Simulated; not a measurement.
# Hf6V2Fe, r2SCAN: a self-consistent calculation at fixed positions

Program: an electronic-structure code (development build), plane waves with its own PAW datasets. The cell is a known structure type with other elements put in, at an estimated volume. It was generated, and needn't be a real material.

## Input

Lengths are in Å, energies in eV and positions fractional. Keys for the starting density, mixing and convergence are left out.

```yaml
crystal:
  lattice:
    - [8.093412, 0.0, 0.0]
    - [-4.046706, 7.009103, 0.0]
    - [0.0, 0.0, 3.433572]
  atoms:
    - { symbol: Hf, position: [0.2531, 0.0, 0.5] }
    - { symbol: Hf, position: [0.7469, 0.7469, 0.5] }
    - { symbol: Hf, position: [0.0, 0.2531, 0.5] }
    - { symbol: V, position: [0.3333, 0.6667, 0.5] }
    - { symbol: V, position: [0.6667, 0.3333, 0.5] }
    - { symbol: Fe, position: [0.0, 0.0, 0.0] }
    - { symbol: Hf, position: [0.6035, 0.0, 0.0] }
    - { symbol: Hf, position: [0.3965, 0.3965, 0.0] }
    - { symbol: Hf, position: [0.0, 0.6035, 0.0] }
kpoints:
  mp_grid: { grid: [3, 3, 5], shift: [0.0, 0.0, 0.0] }
magnetization:
  spin_polarized: false
scf:
  occupations: { method: fermi_dirac }
  lower_state_search: "off"
hamiltonian:
  pseudopotentials: { kind: paw }
  xc: r2scan
basis:
  ecutwfc: 500
```

## Result

- Free energy: -104716.4037 eV per cell, -11635.1560 eV per atom (its zero depends on the PAW datasets)
- Energy extrapolated to zero smearing: -104716.2046 eV per cell
- Valence electrons: 198
- k-points at the start of the run: 12
- Spin: not polarised

Electrons near each atom are the smooth valence density's integral over a sphere (radii in Å: Hf 1.40, V 1.40, Fe 1.40). The spheres may overlap, only waves up to 11 Å⁻¹ are summed, and the values aren't ionic charges.

| Atom | Electrons |
|---|---|
| Hf 1 | 23.87 |
| Hf 2 | 23.87 |
| Hf 3 | 23.87 |
| V 4 | 11.92 |
| V 5 | 11.92 |
| Fe 6 | 15.91 |
| Hf 7 | 23.79 |
| Hf 8 | 23.79 |
| Hf 9 | 23.79 |

Long-wave Fourier components of the smooth valence density, as its integral over the cell times exp(-iG·r), in electrons:

| h k l | d, Å | Re | Im |
|---|---|---|---|
| 0 1 0 | 7.009 | 12.0 | 0.00 |
| 1 0 0 | 7.009 | 12.0 | 0.00 |
| 1 -1 0 | 7.009 | 12.0 | 0.00 |
| 1 1 0 | 4.047 | -15.0 | 2.83 |
| 1 -2 0 | 4.047 | -15.0 | 2.83 |
| 2 -1 0 | 4.047 | -15.0 | -2.83 |
| 0 2 0 | 3.505 | 13.4 | 0.00 |
| 2 0 0 | 3.505 | 13.4 | 0.00 |
| 2 -2 0 | 3.505 | 13.5 | 0.00 |
| 0 0 1 | 3.434 | -5.97 | 0.00 |
| 0 1 1 | 3.083 | -7.19 | 0.00 |
| 0 1 -1 | 3.083 | -7.19 | 0.00 |
| 1 0 1 | 3.083 | -7.19 | 0.00 |
| 1 0 -1 | 3.083 | -7.19 | 0.00 |

This state isn't known to be the ground state.
